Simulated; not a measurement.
# Mo2O6La2, r2SCAN: a self-consistent calculation at fixed positions

Program: an electronic-structure code (development build), plane waves with its own PAW datasets. The cell is a known structure type with other elements put in, at an estimated volume. It was generated, and needn't be a real material.

## Input

Lengths are in Å, energies in eV and positions fractional. Keys for the starting density, mixing and convergence are left out.

```yaml
crystal:
  lattice:
    - [0.0, 4.30167055, 4.30167055]
    - [4.30167055, 0.0, 4.30167055]
    - [4.30167055, 4.30167055, 0.0]
  atoms:
    - { symbol: Mo, position: [0.0, 0.0, 0.0], spin: 2.0 }
    - { symbol: Mo, position: [0.5, 0.5, 0.5], spin: -2.0 }
    - { symbol: O, position: [0.75, 0.25, 0.25] }
    - { symbol: O, position: [0.25, 0.75, 0.75] }
    - { symbol: O, position: [0.25, 0.75, 0.25] }
    - { symbol: O, position: [0.75, 0.25, 0.75] }
    - { symbol: O, position: [0.25, 0.25, 0.75] }
    - { symbol: O, position: [0.75, 0.75, 0.25] }
    - { symbol: La, position: [0.25, 0.25, 0.25] }
    - { symbol: La, position: [0.75, 0.75, 0.75] }
kpoints:
  mp_grid: { grid: [4, 4, 4], shift: [0.0, 0.0, 0.0] }
magnetization:
  spin_polarized: true
scf:
  occupations: { method: gaussian, width: 0.0592 }
hamiltonian:
  pseudopotentials: { kind: paw }
  xc: r2scan
basis:
  ecutwfc: 500
```

## Result

- Free energy: -25884.5496 eV per cell, -2588.4550 eV per atom (its zero depends on the PAW datasets)
- Energy extrapolated to zero smearing: -25884.5496 eV per cell
- Valence electrons: 86
- k-points at the start of the run: 8
- Spin: collinear
- Total spin moment of the cell: about 0.0 μB

Electrons near each atom are the smooth valence density's integral over a sphere (radii in Å: Mo 1.40, O 0.95, La 1.40). The spheres may overlap, only waves up to 11 Å⁻¹ are summed, and the values aren't ionic charges. The spin moments are the program's own, from other spheres that don't overlap.

| Atom | Electrons | Spin moment, μB |
|---|---|---|
| Mo 1 | 12.58 | 1.55 |
| Mo 2 | 12.58 | -1.55 |
| O 3 | 5.64 | 0.00 |
| O 4 | 5.64 | 0.00 |
| O 5 | 5.64 | 0.00 |
| O 6 | 5.64 | 0.00 |
| O 7 | 5.64 | 0.00 |
| O 8 | 5.64 | 0.00 |
| La 9 | 7.90 | 0.00 |
| La 10 | 7.90 | 0.00 |

Long-wave Fourier components of the smooth valence density, as its integral over the cell times exp(-iG·r), in electrons:

| h k l | d, Å | Re | Im |
|---|---|---|---|
| 0 1 1 | 4.302 | 18.4 | 0.00 |
| 1 0 1 | 4.302 | 18.4 | 0.00 |
| 1 1 0 | 4.302 | 18.4 | 0.00 |
| 0 1 -1 | 3.042 | 14.4 | 0.00 |
| 1 0 -1 | 3.042 | 14.4 | 0.00 |
| 1 1 2 | 3.042 | 14.4 | 0.00 |
| 1 2 1 | 3.042 | 14.4 | 0.00 |
| 1 -1 0 | 3.042 | 14.4 | 0.00 |
| 2 1 1 | 3.042 | 14.4 | 0.00 |
| 0 0 2 | 2.484 | -16.5 | 0.00 |
| 0 2 0 | 2.484 | -16.5 | 0.00 |
| 2 0 0 | 2.484 | -16.5 | 0.00 |
| 2 2 2 | 2.484 | -16.5 | 0.00 |
| 0 2 2 | 2.151 | 33.4 | 0.00 |

This state isn't known to be the ground state.
